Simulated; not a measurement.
# MnO3Y, PBE: a self-consistent calculation at fixed positions

Program: an electronic-structure code (development build), plane waves with its own PAW datasets. The cell is a known structure type with other elements put in, at an estimated volume. It was generated, and needn't be a real material.

## Input

Lengths are in Å, energies in eV and positions fractional. Keys for the starting density, mixing and convergence are left out.

```yaml
crystal:
  lattice:
    - [4.09103786, 0.0, 0.0]
    - [0.0, 4.09103786, 0.0]
    - [0.0, 0.0, 4.09103786]
  atoms:
    - { symbol: Mn, position: [0.0, 0.0, 0.0], spin: 4.5 }
    - { symbol: O, position: [0.5, 0.0, 0.0] }
    - { symbol: O, position: [0.0, 0.5, 0.0] }
    - { symbol: O, position: [0.0, 0.0, 0.5] }
    - { symbol: "Y", position: [0.5, 0.5, 0.5] }
kpoints:
  mp_grid: { grid: [5, 5, 5], shift: [0.0, 0.0, 0.0] }
magnetization:
  spin_polarized: true
scf:
  occupations: { method: fermi_dirac, width: 0.0639 }
hamiltonian:
  pseudopotentials: { kind: paw }
  xc: pbe
basis:
  ecutwfc: 420
```

## Result

- Free energy: -9453.2341 eV per cell, -1890.6468 eV per atom (its zero depends on the PAW datasets)
- Energy extrapolated to zero smearing: -9453.2284 eV per cell
- Valence electrons: 44
- k-points at the start of the run: 10
- Spin: collinear
- Total spin moment of the cell: about 4.0 μB

Electrons near each atom are the smooth valence density's integral over a sphere (radii in Å: Mn 1.40, O 0.95, Y 1.40). The spheres may overlap, only waves up to 11 Å⁻¹ are summed, and the values aren't ionic charges. The spin moments are the program's own, from other spheres that don't overlap.

| Atom | Electrons | Spin moment, μB |
|---|---|---|
| Mn 1 | 14.72 | 3.37 |
| O 2 | 5.59 | 0.04 |
| O 3 | 5.59 | 0.04 |
| O 4 | 5.59 | 0.04 |
| Y 5 | 8.43 | 0.02 |

Long-wave Fourier components of the smooth valence density, as the integral over the cell of the density times exp(-iG·r), in electrons:

| h k l | d, Å | Re | Im |
|---|---|---|---|
| 0 0 1 | 4.091 | 10.3 | 0.00 |
| 0 1 0 | 4.091 | 10.3 | 0.00 |
| 1 0 0 | 4.091 | 10.3 | 0.00 |
| 0 1 1 | 2.893 | 10.5 | 0.00 |
| 0 1 -1 | 2.893 | 10.5 | 0.00 |
| 1 0 1 | 2.893 | 10.5 | 0.00 |
| 1 0 -1 | 2.893 | 10.5 | 0.00 |
| 1 1 0 | 2.893 | 10.5 | 0.00 |
| 1 -1 0 | 2.893 | 10.5 | 0.00 |
| 1 1 1 | 2.362 | -6.13 | 0.00 |
| 1 1 -1 | 2.362 | -6.13 | 0.00 |
| 1 -1 1 | 2.362 | -6.13 | 0.00 |
| 1 -1 -1 | 2.362 | -6.13 | 0.00 |
| 0 0 2 | 2.046 | 19.9 | 0.00 |

This state isn't known to be the ground state.
